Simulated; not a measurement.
# Y2C2O5, PBE: a self-consistent calculation at fixed positions

Program: an electronic-structure code (development build), plane waves with its own PAW datasets. The cell is a crystal's, with a point defect. It was generated, and needn't be a real material.

## Input

Lengths are in Å, energies in eV and positions fractional. Keys for the starting density, mixing and convergence are left out.

```yaml
crystal:
  lattice:
    - [2.445597, 4.342741, -0.103835]
    - [-2.409903, 4.322133, -0.068406]
    - [-0.050176, -2.995727, 5.387579]
  atoms:
    - { symbol: "Y", position: [0.00933, 0.010569, 0.002813] }
    - { symbol: "Y", position: [0.478274, 0.493876, 0.500778] }
    - { symbol: C, position: [0.257465, 0.260964, 0.778056] }
    - { symbol: C, position: [0.749049, 0.770703, 0.267077] }
    - { symbol: O, position: [0.530499, 0.978317, 0.766681] }
    - { symbol: O, position: [0.260773, 0.490536, 0.739206] }
    - { symbol: O, position: [0.985277, 0.234141, 0.744327] }
    - { symbol: O, position: [0.5051, 0.97916, 0.243247] }
    - { symbol: O, position: [0.737934, 0.472099, 0.222635] }
kpoints:
  mp_grid: { grid: [5, 5, 4], shift: [0.0, 0.5, 0.5] }
magnetization:
  spin_polarized: true
scf:
  occupations: { method: fermi_dirac }
hamiltonian:
  pseudopotentials: { kind: paw }
  xc: pbe
total_charge: 1
basis:
  ecutwfc: 420
```

## Result

- Free energy: -11048.6204 eV per cell, -1227.6245 eV per atom (its zero depends on the PAW datasets)
- Energy extrapolated to zero smearing: -11048.5813 eV per cell
- Valence electrons: 59
- k-points at the start of the run: 50
- Spin: collinear
- Total spin moment of the cell: about 0.7 μB

Electrons near each atom are the smooth valence density's integral over a sphere (radii in Å: Y 1.40, C 1.06, O 0.95). The spheres may overlap, only waves up to 11 Å⁻¹ are summed, and the values aren't ionic charges. The spin moments are the program's own, from other spheres that don't overlap.

| Atom | Electrons | Spin moment, μB |
|---|---|---|
| Y 1 | 8.96 | 0.02 |
| Y 2 | 8.80 | 0.04 |
| C 3 | 5.60 | 0.09 |
| C 4 | 5.55 | 0.01 |
| O 5 | 5.92 | 0.01 |
| O 6 | 6.03 | 0.02 |
| O 7 | 5.92 | 0.03 |
| O 8 | 6.29 | 0.00 |
| O 9 | 5.84 | 0.01 |

Long-wave Fourier components of the smooth valence density, as its integral over the cell times exp(-iG·r), in electrons:

| h k l | d, Å | Re | Im |
|---|---|---|---|
| 0 0 1 | 5.327 | 1.43 | 5.31 |
| 1 1 -1 | 4.222 | 5.01 | -2.94 |
| 1 0 0 | 4.074 | -5.66 | 0.46 |
| 0 1 0 | 4.074 | 0.57 | -5.51 |
| 1 0 -1 | 3.803 | -1.84 | -3.66 |
| 1 1 0 | 3.745 | 0.06 | -3.79 |
| 0 1 -1 | 3.743 | 3.58 | -0.64 |
| 1 1 -2 | 2.996 | 22.6 | 6.34 |
| 0 1 1 | 2.891 | 17.9 | -0.85 |
| 1 0 1 | 2.865 | 20.3 | 4.92 |
| 0 0 2 | 2.663 | -14.5 | -0.88 |
| 1 0 -2 | 2.594 | 3.69 | -1.42 |
| 0 1 -2 | 2.557 | -0.21 | 0.83 |
| 1 1 1 | 2.524 | -4.74 | -2.20 |

This state isn't known to be the ground state.
